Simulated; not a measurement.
# Cr4F15Sr4, r2SCAN: a self-consistent calculation at fixed positions

Program: an electronic-structure code (development build), plane waves with its own PAW datasets. The cell is a crystal's, with a point defect. It was generated, and needn't be a real material.

## Input

Lengths are in Å, energies in eV and positions fractional. Keys for the starting density, mixing and convergence are left out.

```yaml
crystal:
  lattice:
    - [-2.850621, 8.713365, 5.360018]
    - [5.641388, -0.047341, 0.042686]
    - [2.75594, 2.839697, -5.308279]
  atoms:
    - { symbol: Cr, position: [0.257883, 0.032003, 0.230752] }
    - { symbol: Cr, position: [0.751906, 0.980214, 0.757926] }
    - { symbol: Cr, position: [0.997222, 0.490549, 0.984269] }
    - { symbol: Cr, position: [0.504452, 0.493664, 0.516805] }
    - { symbol: F, position: [0.39284, 0.321848, 0.148069] }
    - { symbol: F, position: [0.887469, 0.292818, 0.657792] }
    - { symbol: F, position: [0.155431, 0.411583, 0.934397] }
    - { symbol: F, position: [0.646749, 0.448141, 0.414784] }
    - { symbol: F, position: [0.225642, 0.932482, 0.969251] }
    - { symbol: F, position: [0.47551, 0.78981, 0.240582] }
    - { symbol: F, position: [0.975095, 0.790463, 0.734779] }
    - { symbol: F, position: [0.344538, 0.566004, 0.602655] }
    - { symbol: F, position: [0.848733, 0.536726, 0.123928] }
    - { symbol: F, position: [0.101088, 0.695071, 0.372925] }
    - { symbol: F, position: [0.614905, 0.732258, 0.872471] }
    - { symbol: F, position: [0.021114, 0.182184, 0.264183] }
    - { symbol: F, position: [0.533218, 0.156052, 0.790538] }
    - { symbol: F, position: [0.276739, 0.07092, 0.51856] }
    - { symbol: F, position: [0.781573, 0.055819, 0.037103] }
    - { symbol: Sr, position: [0.113842, 0.294276, 0.629839] }
    - { symbol: Sr, position: [0.627739, 0.254145, 0.133147] }
    - { symbol: Sr, position: [0.395921, 0.765428, 0.864191] }
    - { symbol: Sr, position: [0.871811, 0.770788, 0.358445] }
kpoints:
  mp_grid: { grid: [2, 4, 3], shift: [0.5, 0.5, 0.5] }
magnetization:
  spin_polarized: false
scf:
  occupations: { method: methfessel_paxton, width: 0.0223 }
  lower_state_search: "off"
hamiltonian:
  pseudopotentials: { kind: paw }
  xc: r2scan
basis:
  ecutwfc: 500
```

## Result

- Free energy: -39915.1176 eV per cell, -1735.4399 eV per atom (its zero depends on the PAW datasets)
- Energy extrapolated to zero smearing: -39915.1179 eV per cell
- Valence electrons: 201
- k-points at the start of the run: 12
- Spin: not polarised

Electrons near each atom are the smooth valence density's integral over a sphere (radii in Å: Cr 1.40, F 0.96, Sr 1.40). The spheres may overlap, only waves up to 11 Å⁻¹ are summed, and the values aren't ionic charges.

| Atom | Electrons |
|---|---|
| Cr 1 | 13.54 |
| Cr 2 | 13.82 |
| Cr 3 | 13.50 |
| Cr 4 | 13.43 |
| F 5 | 6.80 |
| F 6 | 6.77 |
| F 7 | 6.77 |
| F 8 | 6.77 |
| F 9 | 6.74 |
| F 10 | 6.75 |
| F 11 | 6.76 |
| F 12 | 6.75 |
| F 13 | 6.76 |
| F 14 | 6.75 |
| F 15 | 6.83 |
| F 16 | 6.76 |
| F 17 | 6.77 |
| F 18 | 6.73 |
| F 19 | 6.77 |
| Sr 20 | 8.09 |
| Sr 21 | 8.01 |
| Sr 22 | 8.14 |
| Sr 23 | 8.08 |

Long-wave Fourier components of the smooth valence density, as its integral over the cell times exp(-iG·r), in electrons:

| h k l | d, Å | Re | Im |
|---|---|---|---|
| 1 0 0 | 10.201 | 0.57 | -3.79 |
| 0 0 1 | 6.038 | 9.39 | 1.50 |
| 1 0 -1 | 5.342 | 19.6 | 6.08 |
| 2 0 0 | 5.101 | 4.98 | 3.34 |
| 1 0 1 | 5.061 | -1.38 | 5.30 |
| 0 1 0 | 5.020 | -4.69 | -3.74 |
| 1 -1 0 | 4.974 | 0.49 | -0.60 |
| 1 -1 -1 | 4.957 | 5.63 | 13.6 |
| 0 1 1 | 4.882 | 5.25 | 0.97 |
| 1 1 0 | 4.147 | -3.13 | -5.69 |
| 2 -1 -1 | 4.129 | -4.42 | -1.85 |
| 2 -1 0 | 4.069 | -30.2 | -0.53 |
| 2 0 -1 | 4.020 | -9.18 | -3.23 |
| 1 1 1 | 4.002 | -43.5 | -0.72 |

This state isn't known to be the ground state.
